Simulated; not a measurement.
# SnNdNi, r2SCAN: a self-consistent calculation at fixed positions

Program: an electronic-structure code (development build), plane waves with its own PAW datasets. The cell is a known structure type with other elements put in, at an estimated volume. It was generated, and needn't be a real material.

## Input

Lengths are in Å, energies in eV and positions fractional. Keys for the starting density, mixing and convergence are left out.

```yaml
crystal:
  lattice:
    - [0.0, 3.313106, 3.313106]
    - [3.313106, 0.0, 3.313106]
    - [3.313106, 3.313106, 0.0]
  atoms:
    - { symbol: Sn, position: [0.0, 0.0, 0.0] }
    - { symbol: Nd, position: [0.5, 0.5, 0.5] }
    - { symbol: Ni, position: [0.25, 0.25, 0.25] }
kpoints:
  mp_grid: { grid: [5, 5, 5], shift: [0.0, 0.0, 0.0] }
magnetization:
  spin_polarized: false
scf:
  occupations: { method: fermi_dirac, width: 0.0522 }
  lower_state_search: "off"
hamiltonian:
  pseudopotentials: { kind: paw }
  xc: r2scan
basis:
  ecutwfc: 500
```

## Result

- Free energy: -19227.7893 eV per cell, -6409.2631 eV per atom (its zero depends on the PAW datasets)
- Energy extrapolated to zero smearing: -19227.7266 eV per cell
- Valence electrons: 46
- k-points at the start of the run: 10
- Spin: not polarised

Electrons near each atom are the smooth valence density's integral over a sphere (radii in Å: Sn 1.40, Nd 1.40, Ni 1.38). The spheres may overlap, only waves up to 11 Å⁻¹ are summed, and the values aren't ionic charges.

| Atom | Electrons |
|---|---|
| Sn 1 | 12.28 |
| Nd 2 | 11.48 |
| Ni 3 | 17.58 |

Long-wave Fourier components of the smooth valence density, as the integral over the cell of the density times exp(-iG·r), in electrons:

| h k l | d, Å | Re | Im |
|---|---|---|---|
| 0 0 1 | 3.826 | 1.40 | -15.1 |
| 0 1 0 | 3.826 | 1.40 | -15.1 |
| 1 0 0 | 3.826 | 1.40 | -15.1 |
| 1 1 1 | 3.826 | 1.40 | 15.1 |
| 0 1 1 | 3.313 | 1.86 | 0.00 |
| 1 0 1 | 3.313 | 1.86 | 0.00 |
| 1 1 0 | 3.313 | 1.86 | 0.00 |
| 0 1 -1 | 2.343 | 22.5 | 0.00 |
| 1 0 -1 | 2.343 | 22.5 | 0.00 |
| 1 1 2 | 2.343 | 22.5 | 0.00 |
| 1 2 1 | 2.343 | 22.5 | 0.00 |
| 1 -1 0 | 2.343 | 22.5 | 0.00 |
| 2 1 1 | 2.343 | 22.5 | 0.00 |
| 0 1 2 | 1.998 | 2.04 | 10.4 |

A later search on this cell and these settings reached a state 29 meV per atom lower, so the state above isn't the ground state. Spin polarisation was switched off, and a magnetic state may lie much lower.
